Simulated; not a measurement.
# Pt4Al4Ca4, a composed functional: a self-consistent calculation at fixed positions

Program: an electronic-structure code (development build), plane waves with its own PAW datasets. The cell is strained, with displaced atoms. It was generated, and needn't be a real material.

## Input

Lengths are in Å, energies in eV and positions fractional. Keys for the starting density, mixing and convergence are left out.

```yaml
crystal:
  lattice:
    - [7.096986, 0.001876, 0.000326]
    - [0.001123, 4.251844, 0.00167]
    - [0.000353, 0.003022, 7.694332]
  atoms:
    - { symbol: Pt, position: [0.79724, 0.2596, 0.392001] }
    - { symbol: Pt, position: [0.708645, 0.753182, 0.865085] }
    - { symbol: Pt, position: [0.297389, 0.234743, 0.107759] }
    - { symbol: Pt, position: [0.227382, 0.766181, 0.616542] }
    - { symbol: Al, position: [0.126154, 0.248861, 0.453246] }
    - { symbol: Al, position: [0.344079, 0.763452, 0.940538] }
    - { symbol: Al, position: [0.646988, 0.250557, 0.051786] }
    - { symbol: Al, position: [0.836643, 0.732412, 0.558486] }
    - { symbol: Ca, position: [0.469837, 0.752313, 0.331404] }
    - { symbol: Ca, position: [0.035, 0.224951, 0.803045] }
    - { symbol: Ca, position: [0.979989, 0.725579, 0.174937] }
    - { symbol: Ca, position: [0.523434, 0.253626, 0.679503] }
kpoints:
  mp_grid: { grid: [3, 4, 3], shift: [0.0, 0.5, 0.5] }
magnetization:
  spin_polarized: false
scf:
  occupations: { method: fermi_dirac }
  lower_state_search: "off"
hamiltonian:
  pseudopotentials: { kind: paw }
  xc: { exchange: r2scan, correlation: pbesol }
basis:
  ecutwfc: 500
```

## Result

- Free energy: -59682.1973 eV per cell, -4973.5164 eV per atom (its zero depends on the PAW datasets)
- Energy extrapolated to zero smearing: -59682.0767 eV per cell
- Valence electrons: 124
- k-points at the start of the run: 18
- Spin: not polarised

Electrons near each atom are the smooth valence density's integral over a sphere (radii in Å: Pt 1.40, Al 1.40, Ca 1.40). The spheres may overlap, only waves up to 11 Å⁻¹ are summed, and the values aren't ionic charges.

| Atom | Electrons |
|---|---|
| Pt 1 | 17.26 |
| Pt 2 | 17.18 |
| Pt 3 | 17.19 |
| Pt 4 | 17.21 |
| Al 5 | 2.39 |
| Al 6 | 2.35 |
| Al 7 | 2.21 |
| Al 8 | 2.39 |
| Ca 9 | 8.55 |
| Ca 10 | 8.59 |
| Ca 11 | 8.51 |
| Ca 12 | 8.61 |

Long-wave Fourier components of the smooth valence density, as its integral over the cell times exp(-iG·r), in electrons:

| h k l | d, Å | Re | Im |
|---|---|---|---|
| 0 0 1 | 7.694 | -2.60 | 3.80 |
| 1 0 0 | 7.097 | -1.81 | -1.30 |
| 1 0 1 | 5.217 | -2.63 | -3.39 |
| 1 0 -1 | 5.216 | -1.24 | -0.33 |
| 0 1 0 | 4.252 | 2.16 | -0.03 |
| 0 0 2 | 3.847 | -8.28 | -0.84 |
| 0 1 1 | 3.723 | -11.3 | 1.90 |
| 0 1 -1 | 3.720 | 13.0 | -3.00 |
| 1 1 0 | 3.648 | -0.21 | -5.06 |
| 1 -1 0 | 3.647 | -0.81 | -2.08 |
| 2 0 0 | 3.549 | -21.0 | 3.59 |
| 1 0 2 | 3.382 | -42.1 | -1.58 |
| 1 0 -2 | 3.382 | 40.8 | -2.63 |
| 1 1 1 | 3.297 | -32.7 | 4.82 |

This state isn't known to be the ground state.
